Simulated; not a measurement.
# Ho2Te2, PBE: a self-consistent calculation at fixed positions

Program: an electronic-structure code (development build), plane waves with its own PAW datasets. The cell is a known structure type with other elements put in, then strained and with its atoms displaced. It was generated, and needn't be a real material.

## Input

Lengths are in Å, energies in eV and positions fractional. Keys for the starting density, mixing and convergence are left out.

```yaml
crystal:
  lattice:
    - [2.129563, 3.514175, 0.100878]
    - [-2.09567, 3.494607, -0.025136]
    - [0.210024, 0.072883, 6.921997]
  atoms:
    - { symbol: Ho, position: [0.938995, 0.925291, 0.967205] }
    - { symbol: Ho, position: [0.035703, 0.945437, 0.509608] }
    - { symbol: Te, position: [0.332799, 0.332361, 0.243726] }
    - { symbol: Te, position: [0.621915, 0.675548, 0.731162] }
kpoints:
  mp_grid: { grid: [5, 5, 3], shift: [0.5, 0.0, 0.0] }
magnetization:
  spin_polarized: false
scf:
  occupations: { method: fermi_dirac }
  lower_state_search: "off"
hamiltonian:
  pseudopotentials: { kind: paw }
  xc: pbe
basis:
  ecutwfc: 420
```

## Result

- Free energy: -36597.9058 eV per cell, -9149.4764 eV per atom (its zero depends on the PAW datasets)
- Energy extrapolated to zero smearing: -36597.2512 eV per cell
- Valence electrons: 74
- k-points at the start of the run: 38
- Spin: not polarised

Electrons near each atom are the smooth valence density's integral over a sphere (radii in Å: Ho 1.40, Te 1.40). The spheres may overlap, only waves up to 11 Å⁻¹ are summed, and the values aren't ionic charges.

| Atom | Electrons |
|---|---|
| Ho 1 | 19.22 |
| Ho 2 | 19.23 |
| Te 3 | 14.35 |
| Te 4 | 14.54 |

Long-wave Fourier components of the smooth valence density, as its integral over the cell times exp(-iG·r), in electrons:

| h k l | d, Å | Re | Im |
|---|---|---|---|
| 0 0 1 | 6.912 | -1.50 | 4.93 |
| 1 0 0 | 3.628 | 15.7 | 0.40 |
| 0 1 0 | 3.601 | 17.6 | 12.3 |
| 1 1 0 | 3.504 | 16.2 | 12.1 |
| 0 0 2 | 3.456 | 7.42 | 0.83 |
| 1 0 1 | 3.298 | -17.1 | 8.74 |
| 0 1 -1 | 3.248 | 18.8 | -3.83 |
| 1 1 1 | 3.152 | 10.8 | 15.0 |
| 0 1 1 | 3.142 | -19.4 | 4.00 |
| 1 0 -1 | 3.133 | 15.8 | 5.76 |
| 1 1 -1 | 3.099 | -20.0 | 5.26 |
| 1 0 2 | 2.584 | 30.4 | 7.85 |
| 0 1 -2 | 2.545 | 29.1 | 4.86 |
| 1 1 2 | 2.486 | 20.3 | 12.5 |

This state isn't known to be the ground state.
